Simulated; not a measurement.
# ReO6MgSr2, PBE: a self-consistent calculation at fixed positions

Program: an electronic-structure code (development build), plane waves with its own PAW datasets. The cell is strained, with displaced atoms. It was generated, and needn't be a real material.

## Input

Lengths are in Å, energies in eV and positions fractional. Keys for the starting density, mixing and convergence are left out.

```yaml
crystal:
  lattice:
    - [-0.008957, 5.601513, 0.007858]
    - [5.631993, -0.008957, -0.013942]
    - [2.821433, 2.79069, -4.003975]
  atoms:
    - { symbol: Re, position: [0.01116, 0.012254, 0.97137] }
    - { symbol: O, position: [0.23913, 0.265836, 0.995392] }
    - { symbol: O, position: [0.267186, 0.771714, 0.983121] }
    - { symbol: O, position: [0.787014, 0.76275, 0.983682] }
    - { symbol: O, position: [0.778054, 0.24522, 0.996124] }
    - { symbol: Mg, position: [0.511079, 0.489171, 0.009918] }
    - { symbol: O, position: [0.256558, 0.228723, 0.501314] }
    - { symbol: O, position: [0.746232, 0.758998, 0.480303] }
    - { symbol: Sr, position: [0.75612, 0.258997, 0.479855] }
    - { symbol: Sr, position: [0.237747, 0.749625, 0.523474] }
kpoints:
  mp_grid: { grid: [4, 4, 5], shift: [0.0, 0.5, 0.0] }
magnetization:
  spin_polarized: false
scf:
  occupations: { method: fermi_dirac }
  lower_state_search: "off"
hamiltonian:
  pseudopotentials: { kind: paw }
  xc: pbe
basis:
  ecutwfc: 420
```

## Result

- Free energy: -23294.2325 eV per cell, -2329.4233 eV per atom (its zero depends on the PAW datasets)
- Energy extrapolated to zero smearing: -23294.1559 eV per cell
- Valence electrons: 81
- k-points at the start of the run: 40
- Spin: not polarised

Electrons near each atom are the smooth valence density's integral over a sphere (radii in Å: Re 1.40, O 0.95, Mg 1.40, Sr 1.40). The spheres may overlap, only waves up to 11 Å⁻¹ are summed, and the values aren't ionic charges.

| Atom | Electrons |
|---|---|
| Re 1 | 14.71 |
| O 2 | 5.70 |
| O 3 | 5.70 |
| O 4 | 5.80 |
| O 5 | 5.79 |
| Mg 6 | 9.83 |
| O 7 | 5.78 |
| O 8 | 5.68 |
| Sr 9 | 8.03 |
| Sr 10 | 8.04 |

Long-wave Fourier components of the smooth valence density, as its integral over the cell times exp(-iG·r), in electrons:

| h k l | d, Å | Re | Im |
|---|---|---|---|
| 0 1 1 | 4.616 | 0.85 | 1.04 |
| 1 0 0 | 4.595 | 5.13 | -0.42 |
| 0 1 0 | 4.595 | 4.13 | -1.35 |
| 1 0 1 | 4.583 | 6.90 | 2.10 |
| 0 0 1 | 4.001 | 16.1 | 2.22 |
| 1 -1 0 | 3.978 | 16.0 | -1.08 |
| 1 1 1 | 3.965 | 16.2 | 0.71 |
| 1 -1 -1 | 2.829 | 14.1 | 0.43 |
| 1 1 2 | 2.818 | 14.0 | -1.00 |
| 0 2 1 | 2.816 | 14.2 | 2.67 |
| 1 1 0 | 2.814 | 14.2 | -1.63 |
| 1 -1 1 | 2.813 | 14.1 | 1.07 |
| 2 0 1 | 2.801 | 14.5 | 2.21 |
| 0 1 2 | 2.415 | 0.28 | 1.96 |

This state isn't known to be the ground state.
